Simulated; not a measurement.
# Si2CaCu2, HSE06: a self-consistent calculation at fixed positions

Program: an electronic-structure code (development build), plane waves with its own PAW datasets. The cell is strained, with displaced atoms. It was generated, and needn't be a real material.

## Input

Lengths are in Å, energies in eV and positions fractional. Keys for the starting density, mixing and convergence are left out.

```yaml
crystal:
  lattice:
    - [-0.01131, 4.064466, 0.052208]
    - [4.014211, -0.01131, -0.005832]
    - [2.008669, 1.961964, -4.999124]
  atoms:
    - { symbol: Si, position: [0.387412, 0.38988, 0.229804] }
    - { symbol: Si, position: [0.61978, 0.620842, 0.769374] }
    - { symbol: Ca, position: [0.007081, 0.993444, 0.989005] }
    - { symbol: Cu, position: [0.755997, 0.241051, 0.500751] }
    - { symbol: Cu, position: [0.249353, 0.743457, 0.499534] }
kpoints:
  mp_grid: { grid: [3, 3, 2], shift: [0, 0, 0] }
magnetization:
  spin_polarized: false
scf:
  occupations: { method: gaussian, width: 0.0566 }
hamiltonian:
  pseudopotentials: { kind: paw }
  xc: hse06
basis:
  ecutwfc: 420
```

## Result

The hybrid ran on the mesh above. Its free energy and density were then corrected to a 5×5×4 mesh, by adding the change that a PBE run showed between the two meshes.

- Free energy: -16340.4141 eV per cell, -3268.0828 eV per atom (its zero depends on the PAW datasets)
- Valence electrons: 56
- k-points at the start of the run: 10
- Spin: not polarised

Electrons near each atom are the smooth valence density's integral over a sphere (radii in Å: Si 1.40, Ca 1.40, Cu 1.40). The spheres may overlap, only waves up to 11 Å⁻¹ are summed, and the values aren't ionic charges.

| Atom | Electrons |
|---|---|
| Si 1 | 3.52 |
| Si 2 | 3.55 |
| Ca 3 | 8.51 |
| Cu 4 | 18.69 |
| Cu 5 | 18.69 |

Long-wave Fourier components of the smooth valence density, as its integral over the cell times exp(-iG·r), in electrons:

| h k l | d, Å | Re | Im |
|---|---|---|---|
| 0 0 1 | 5.021 | -25.9 | 0.58 |
| 1 0 0 | 3.801 | 4.60 | -0.24 |
| 1 0 1 | 3.733 | 3.12 | 0.23 |
| 0 1 1 | 3.731 | 3.77 | 0.81 |
| 0 1 0 | 3.724 | 4.18 | 0.38 |
| 1 -1 0 | 2.864 | -21.4 | 1.45 |
| 1 1 1 | 2.848 | -21.4 | -0.65 |
| 1 0 -1 | 2.617 | 5.15 | -0.57 |
| 0 1 2 | 2.574 | 5.41 | 0.83 |
| 0 1 -1 | 2.567 | 5.16 | -0.18 |
| 1 0 2 | 2.552 | 6.15 | 0.42 |
| 0 0 2 | 2.510 | 30.3 | 0.60 |
| 1 -1 -1 | 2.509 | 31.4 | -2.45 |
| 1 1 0 | 2.494 | 31.3 | 0.83 |

This state isn't known to be the ground state.
